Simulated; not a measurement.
# O10V4Na2, r2SCAN: a self-consistent calculation at fixed positions

Program: an electronic-structure code (development build), plane waves with its own PAW datasets. The cell is strained, with displaced atoms. It was generated, and needn't be a real material.

## Input

Lengths are in Å, energies in eV and positions fractional. Keys for the starting density, mixing and convergence are left out.

```yaml
crystal:
  lattice:
    - [11.38832383, 0.05165883, -0.24023112]
    - [0.01650336, 3.47334792, 0.00049438]
    - [-0.10100844, 0.00065068, 4.72577382]
  atoms:
    - { symbol: O, position: [0.42832359, 0.73652093, 0.51085358] }
    - { symbol: O, position: [0.08072673, 0.74964997, 0.49554829] }
    - { symbol: O, position: [0.9318378, 0.24322963, 0.50318367] }
    - { symbol: O, position: [0.57016669, 0.24924527, 0.50010516] }
    - { symbol: O, position: [0.25214022, 0.2237298, 0.49438428] }
    - { symbol: O, position: [0.75275537, 0.74921986, 0.49747523] }
    - { symbol: V, position: [0.40454229, 0.24339432, 0.39401521] }
    - { symbol: V, position: [0.09765513, 0.23559946, 0.39571301] }
    - { symbol: V, position: [0.90876595, 0.75462608, 0.59943968] }
    - { symbol: V, position: [0.60197616, 0.77179651, 0.60353738] }
    - { symbol: Na, position: [0.24591831, 0.75963704, 0.86148169] }
    - { symbol: Na, position: [0.75400839, 0.24217919, 0.14522568] }
    - { symbol: O, position: [0.39016568, 0.24238959, 0.06738418] }
    - { symbol: O, position: [0.12490202, 0.24233116, 0.05392515] }
    - { symbol: O, position: [0.88298708, 0.73949795, 0.93632161] }
    - { symbol: O, position: [0.60784664, 0.76638447, 0.93968988] }
kpoints:
  mp_grid: { grid: [2, 5, 4], shift: [0.5, 0.0, 0.5] }
magnetization:
  spin_polarized: false
scf:
  occupations: { method: gaussian, width: 0.0198 }
  lower_state_search: "off"
hamiltonian:
  pseudopotentials: { kind: paw }
  xc: r2scan
basis:
  ecutwfc: 500
```

## Result

- Free energy: -20344.8367 eV per cell, -1271.5523 eV per atom (its zero depends on the PAW datasets)
- Energy extrapolated to zero smearing: -20344.8351 eV per cell
- Valence electrons: 130
- k-points at the start of the run: 20
- Spin: not polarised

Electrons near each atom are the smooth valence density's integral over a sphere (radii in Å: O 0.95, V 1.40, Na 1.40). The spheres may overlap, only waves up to 11 Å⁻¹ are summed, and the values aren't ionic charges.

| Atom | Electrons |
|---|---|
| O 1 | 5.86 |
| O 2 | 5.89 |
| O 3 | 5.89 |
| O 4 | 5.89 |
| O 5 | 5.80 |
| O 6 | 5.80 |
| V 7 | 14.81 |
| V 8 | 14.42 |
| V 9 | 14.38 |
| V 10 | 14.59 |
| Na 11 | 8.33 |
| Na 12 | 8.31 |
| O 13 | 5.83 |
| O 14 | 5.71 |
| O 15 | 5.72 |
| O 16 | 5.77 |

Long-wave Fourier components of the smooth valence density, as the integral over the cell of the density times exp(-iG·r), in electrons:

| h k l | d, Å | Re | Im |
|---|---|---|---|
| 1 0 0 | 11.380 | 0.14 | -0.75 |
| 2 0 0 | 5.690 | 4.62 | -0.74 |
| 0 0 1 | 4.723 | -35.7 | -0.42 |
| 1 0 -1 | 4.429 | 7.05 | -0.49 |
| 1 0 1 | 4.298 | -7.85 | 0.01 |
| 3 0 0 | 3.793 | -2.32 | 0.26 |
| 2 0 -1 | 3.712 | -19.8 | -0.53 |
| 2 0 1 | 3.561 | -18.0 | 0.92 |
| 0 1 0 | 3.473 | 4.69 | -0.01 |
| 1 1 0 | 3.331 | -20.1 | 0.01 |
| 1 -1 0 | 3.313 | 19.0 | -1.27 |
| 3 0 -1 | 3.021 | 32.6 | -0.29 |
| 2 1 0 | 2.977 | 0.29 | -2.33 |
| 2 -1 0 | 2.952 | -1.61 | -1.92 |

This state isn't known to be the ground state.
